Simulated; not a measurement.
# Pd4Ge4, PBE: a self-consistent calculation at fixed positions

Program: an electronic-structure code (development build), plane waves with its own PAW datasets. The cell is strained, with displaced atoms. It was generated, and needn't be a real material.

## Input

Lengths are in Å, energies in eV and positions fractional. Keys for the starting density, mixing and convergence are left out.

```yaml
crystal:
  lattice:
    - [6.22084, -0.003192, 0.014074]
    - [-0.002949, 5.706575, -0.022286]
    - [0.007827, -0.013417, 3.482635]
  atoms:
    - { symbol: Pd, position: [0.129577, 0.048171, 0.222515] }
    - { symbol: Pd, position: [0.823277, 0.029204, 0.671168] }
    - { symbol: Pd, position: [0.683431, 0.491288, 0.701204] }
    - { symbol: Pd, position: [0.319894, 0.512808, 0.272456] }
    - { symbol: Ge, position: [0.568976, 0.185181, 0.263897] }
    - { symbol: Ge, position: [0.434354, 0.842543, 0.742915] }
    - { symbol: Ge, position: [0.071197, 0.298183, 0.696393] }
    - { symbol: Ge, position: [0.944043, 0.719692, 0.255838] }
kpoints:
  mp_grid: { grid: [3, 3, 5], shift: [0.0, 0.0, 0.5] }
magnetization:
  spin_polarized: false
scf:
  occupations: { method: fermi_dirac }
  lower_state_search: "off"
hamiltonian:
  pseudopotentials: { kind: paw }
  xc: pbe
basis:
  ecutwfc: 420
```

## Result

- Free energy: -45071.6268 eV per cell, -5633.9534 eV per atom (its zero depends on the PAW datasets)
- Energy extrapolated to zero smearing: -45071.5767 eV per cell
- Valence electrons: 128
- k-points at the start of the run: 23
- Spin: not polarised

Electrons near each atom are the smooth valence density's integral over a sphere (radii in Å: Pd 1.40, Ge 1.40). The spheres may overlap, only waves up to 11 Å⁻¹ are summed, and the values aren't ionic charges.

| Atom | Electrons |
|---|---|
| Pd 1 | 17.94 |
| Pd 2 | 17.93 |
| Pd 3 | 17.49 |
| Pd 4 | 17.52 |
| Ge 5 | 13.28 |
| Ge 6 | 12.95 |
| Ge 7 | 13.74 |
| Ge 8 | 13.28 |

Long-wave Fourier components of the smooth valence density, as its integral over the cell times exp(-iG·r), in electrons:

| h k l | d, Å | Re | Im |
|---|---|---|---|
| 1 0 0 | 6.221 | 5.03 | 2.00 |
| 0 1 0 | 5.706 | 4.69 | -7.88 |
| 1 -1 0 | 4.207 | 12.0 | 5.43 |
| 1 1 0 | 4.203 | 13.3 | -0.18 |
| 0 0 1 | 3.482 | -14.9 | -2.41 |
| 2 0 0 | 3.110 | 3.13 | -3.68 |
| 1 0 1 | 3.045 | -24.2 | -11.1 |
| 1 0 -1 | 3.033 | 22.1 | -3.22 |
| 0 1 -1 | 2.983 | 0.78 | 3.47 |
| 0 1 1 | 2.962 | 3.30 | 3.68 |
| 0 2 0 | 2.853 | 15.2 | -7.32 |
| 2 -1 0 | 2.732 | 37.1 | -2.50 |
| 2 1 0 | 2.730 | -17.4 | 2.13 |
| 1 -1 1 | 2.694 | -24.1 | -14.2 |

This state isn't known to be the ground state.
